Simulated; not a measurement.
# As2O6Ba6Si2, r2SCAN: a self-consistent calculation at fixed positions

Program: an electronic-structure code (development build), plane waves with its own PAW datasets. The cell is a known structure type with other elements put in, then strained and with its atoms displaced. It was generated, and needn't be a real material.

## Input

Lengths are in Å, energies in eV and positions fractional. Keys for the starting density, mixing and convergence are left out.

```yaml
crystal:
  lattice:
    - [5.66955, 0.061485, -0.006175]
    - [-2.781527, 4.869771, 0.013154]
    - [-0.015198, 0.028609, 14.516062]
  atoms:
    - { symbol: As, position: [0.002064, 0.002456, 0.999069] }
    - { symbol: As, position: [0.001474, 7.2e-05, 0.498592] }
    - { symbol: O, position: [0.516852, 0.044113, 0.25125] }
    - { symbol: O, position: [0.481472, 0.524593, 0.751339] }
    - { symbol: O, position: [0.95119, 0.47526, 0.250609] }
    - { symbol: O, position: [0.480593, 0.953619, 0.749345] }
    - { symbol: O, position: [0.519824, 0.47124, 0.250015] }
    - { symbol: O, position: [0.045808, 0.520107, 0.750749] }
    - { symbol: Ba, position: [0.338227, 0.668719, 0.098888] }
    - { symbol: Ba, position: [0.669204, 0.335557, 0.601227] }
    - { symbol: Ba, position: [0.336151, 0.669089, 0.397668] }
    - { symbol: Ba, position: [0.667423, 0.33047, 0.899297] }
    - { symbol: Si, position: [0.336724, 0.669602, 0.750497] }
    - { symbol: Si, position: [0.662776, 0.333019, 0.251122] }
    - { symbol: Ba, position: [0.000911, 0.002183, 0.248476] }
    - { symbol: Ba, position: [0.000757, 0.998211, 0.753279] }
kpoints:
  mp_grid: { grid: [4, 4, 2], shift: [0.5, 0.5, 0.0] }
magnetization:
  spin_polarized: false
scf:
  occupations: { method: fermi_dirac }
  lower_state_search: "off"
hamiltonian:
  pseudopotentials: { kind: paw }
  xc: r2scan
basis:
  ecutwfc: 500
```

## Result

- Free energy: -50220.4293 eV per cell, -3138.7768 eV per atom (its zero depends on the PAW datasets)
- Energy extrapolated to zero smearing: -50220.3065 eV per cell
- Valence electrons: 134
- k-points at the start of the run: 16
- Spin: not polarised

Electrons near each atom are the smooth valence density's integral over a sphere (radii in Å: As 1.40, O 0.95, Ba 1.40, Si 1.40). The spheres may overlap, only waves up to 11 Å⁻¹ are summed, and the values aren't ionic charges.

| Atom | Electrons |
|---|---|
| As 1 | 13.93 |
| As 2 | 13.92 |
| O 3 | 6.01 |
| O 4 | 6.02 |
| O 5 | 5.99 |
| O 6 | 6.03 |
| O 7 | 6.06 |
| O 8 | 5.98 |
| Ba 9 | 7.34 |
| Ba 10 | 7.33 |
| Ba 11 | 7.34 |
| Ba 12 | 7.34 |
| Si 13 | 9.71 |
| Si 14 | 9.91 |
| Ba 15 | 7.37 |
| Ba 16 | 7.37 |

Long-wave Fourier components of the smooth valence density, as its integral over the cell times exp(-iG·r), in electrons:

| h k l | d, Å | Re | Im |
|---|---|---|---|
| 0 0 1 | 14.516 | 0.40 | -0.01 |
| 0 0 2 | 7.258 | -18.9 | 0.99 |
| 1 0 0 | 4.954 | 12.1 | -0.08 |
| 0 1 0 | 4.900 | 12.6 | -0.35 |
| 1 -1 0 | 4.861 | 12.5 | -0.15 |
| 0 0 3 | 4.839 | -0.06 | -0.12 |
| 1 0 1 | 4.688 | -2.80 | 0.07 |
| 1 0 -1 | 4.688 | 2.91 | -0.33 |
| 0 1 1 | 4.648 | 2.17 | -0.35 |
| 0 1 -1 | 4.637 | -1.86 | -0.01 |
| 1 -1 -1 | 4.615 | -1.75 | 0.48 |
| 1 -1 1 | 4.604 | 2.18 | 0.17 |
| 1 0 2 | 4.092 | 23.3 | 0.14 |
| 1 0 -2 | 4.091 | 23.1 | -0.63 |

This state isn't known to be the ground state.
